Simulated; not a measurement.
# Sb4CoS7, PBE: a self-consistent calculation at fixed positions

Program: an electronic-structure code (development build), plane waves with its own PAW datasets. The cell is a known structure type with other elements put in, then strained and with its atoms displaced. It was generated, and needn't be a real material.

## Input

Lengths are in Å, energies in eV and positions fractional. Keys for the starting density, mixing and convergence are left out.

```yaml
crystal:
  lattice:
    - [0.006956, 3.896316, 0.00321]
    - [6.328368, -1.936972, 0.010155]
    - [2.892167, -0.004118, -11.309543]
  atoms:
    - { symbol: Sb, position: [0.096145, 0.251855, 0.098169] }
    - { symbol: Sb, position: [0.904317, 0.738999, 0.921855] }
    - { symbol: Sb, position: [0.30956, 0.696762, 0.331089] }
    - { symbol: Sb, position: [0.752766, 0.387677, 0.625079] }
    - { symbol: Co, position: [0.999417, 0.953593, 0.511463] }
    - { symbol: S, position: [0.0131, 0.966714, 0.290015] }
    - { symbol: S, position: [0.061706, 0.057621, 0.668256] }
    - { symbol: S, position: [0.258709, 0.540378, 0.862833] }
    - { symbol: S, position: [0.730943, 0.473635, 0.149331] }
    - { symbol: S, position: [0.344391, 0.698492, 0.540938] }
    - { symbol: S, position: [0.647791, 0.347418, 0.45184] }
    - { symbol: S, position: [0.565987, 0.980483, 0.000653] }
kpoints:
  mp_grid: { grid: [5, 3, 2], shift: [0.0, 0.0, 0.0] }
magnetization:
  spin_polarized: false
scf:
  occupations: { method: fermi_dirac }
  lower_state_search: "off"
hamiltonian:
  pseudopotentials: { kind: paw }
  xc: pbe
basis:
  ecutwfc: 420
```

## Result

- Free energy: -37377.5171 eV per cell, -3114.7931 eV per atom (its zero depends on the PAW datasets)
- Energy extrapolated to zero smearing: -37377.3895 eV per cell
- Valence electrons: 119
- k-points at the start of the run: 16
- Spin: not polarised

Electrons near each atom are the smooth valence density's integral over a sphere (radii in Å: Sb 1.40, Co 1.39, S 1.32). The spheres may overlap, only waves up to 11 Å⁻¹ are summed, and the values aren't ionic charges.

| Atom | Electrons |
|---|---|
| Sb 1 | 12.98 |
| Sb 2 | 12.98 |
| Sb 3 | 13.02 |
| Sb 4 | 13.23 |
| Co 5 | 16.52 |
| S 6 | 5.45 |
| S 7 | 5.34 |
| S 8 | 5.34 |
| S 9 | 5.30 |
| S 10 | 5.38 |
| S 11 | 5.51 |
| S 12 | 5.21 |

Long-wave Fourier components of the smooth valence density, as its integral over the cell times exp(-iG·r), in electrons:

| h k l | d, Å | Re | Im |
|---|---|---|---|
| 0 0 1 | 11.315 | -11.7 | -3.72 |
| 0 1 0 | 6.137 | 0.37 | 9.11 |
| 0 1 1 | 6.055 | -5.90 | -5.09 |
| 0 0 2 | 5.657 | 23.8 | -6.73 |
| 0 1 -1 | 4.912 | -8.27 | -0.60 |
| 0 1 2 | 4.788 | -23.5 | 2.95 |
| 0 0 3 | 3.772 | 0.69 | 13.8 |
| 0 1 -2 | 3.728 | 44.1 | 1.46 |
| 1 0 0 | 3.718 | 25.8 | 0.47 |
| 1 -1 0 | 3.710 | 9.27 | -5.21 |
| 0 1 3 | 3.637 | -26.6 | 2.84 |
| 1 0 1 | 3.611 | -13.6 | 2.91 |
| 1 -1 -1 | 3.607 | -10.9 | 6.70 |
| 1 0 -1 | 3.458 | 13.2 | -3.50 |

This state isn't known to be the ground state.
